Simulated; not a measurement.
# Tb2Cl2I4H4, r2SCAN: a self-consistent calculation at fixed positions

Program: an electronic-structure code (development build), plane waves with its own PAW datasets. The cell is a known structure type with other elements put in, at an estimated volume. It was generated, and needn't be a real material.

## Input

Lengths are in Å, energies in eV and positions fractional. Keys for the starting density, mixing and convergence are left out.

```yaml
crystal:
  lattice:
    - [7.66456714, 0.0, 0.0]
    - [0.0, 4.6208672, 0.0]
    - [-2.87544294, 0.0, 7.78251473]
  atoms:
    - { symbol: Tb, position: [0.29844, 0.25, 0.1233] }
    - { symbol: Tb, position: [0.70156, 0.75, 0.8767] }
    - { symbol: Cl, position: [0.2416, 0.75, 0.4347] }
    - { symbol: Cl, position: [0.7584, 0.25, 0.5653] }
    - { symbol: I, position: [0.1009, 0.75, 0.9135] }
    - { symbol: I, position: [0.8991, 0.25, 0.0865] }
    - { symbol: H, position: [0.1189, 0.75, 0.773] }
    - { symbol: H, position: [0.8811, 0.25, 0.227] }
    - { symbol: I, position: [0.5619, 0.75, 0.1646] }
    - { symbol: I, position: [0.4381, 0.25, 0.8354] }
    - { symbol: H, position: [0.687, 0.75, 0.3042] }
    - { symbol: H, position: [0.313, 0.25, 0.6958] }
kpoints:
  mp_grid: { grid: [3, 4, 3], shift: [0.5, 0.5, 0.0] }
magnetization:
  spin_polarized: false
scf:
  occupations: { method: fermi_dirac }
  lower_state_search: standard
hamiltonian:
  pseudopotentials: { kind: paw }
  xc: r2scan
basis:
  ecutwfc: 500
```

## Result

- Free energy: -52232.9711 eV per cell, -4352.7476 eV per atom (its zero depends on the PAW datasets)
- Energy extrapolated to zero smearing: -52232.7681 eV per cell
- Valence electrons: 124
- k-points at the start of the run: 10
- Spin: not polarised

Electrons near each atom are the smooth valence density's integral over a sphere (radii in Å: Tb 1.40, Cl 1.28, I 1.40, H 0.66). The spheres may overlap, only waves up to 11 Å⁻¹ are summed, and the values aren't ionic charges.

| Atom | Electrons |
|---|---|
| Tb 1 | 17.03 |
| Tb 2 | 17.03 |
| Cl 3 | 6.16 |
| Cl 4 | 6.16 |
| I 5 | 15.73 |
| I 6 | 15.73 |
| H 7 | 1.14 |
| H 8 | 1.14 |
| I 9 | 15.72 |
| I 10 | 15.72 |
| H 11 | 1.13 |
| H 12 | 1.13 |

Long-wave Fourier components of the smooth valence density, as its integral over the cell times exp(-iG·r), in electrons:

| h k l | d, Å | Re | Im |
|---|---|---|---|
| 0 0 1 | 7.782 | 54.7 | 0.00 |
| 1 0 0 | 7.189 | -12.5 | 0.00 |
| 1 0 -1 | 6.528 | 4.77 | 0.00 |
| 1 0 1 | 4.553 | -5.86 | 0.00 |
| 1 0 -2 | 4.062 | 18.7 | 0.00 |
| 0 1 1 | 3.973 | -7.14 | 0.00 |
| 0 1 -1 | 3.973 | 7.14 | 0.00 |
| 0 0 2 | 3.891 | 4.90 | 0.00 |
| 1 1 0 | 3.887 | -11.9 | 0.00 |
| 1 -1 0 | 3.887 | 11.9 | 0.00 |
| 2 0 -1 | 3.804 | -0.55 | 0.00 |
| 1 1 -1 | 3.772 | 5.44 | 0.00 |
| 1 -1 -1 | 3.772 | -5.44 | 0.00 |
| 2 0 0 | 3.595 | -7.82 | 0.00 |

This state isn't known to be the ground state.
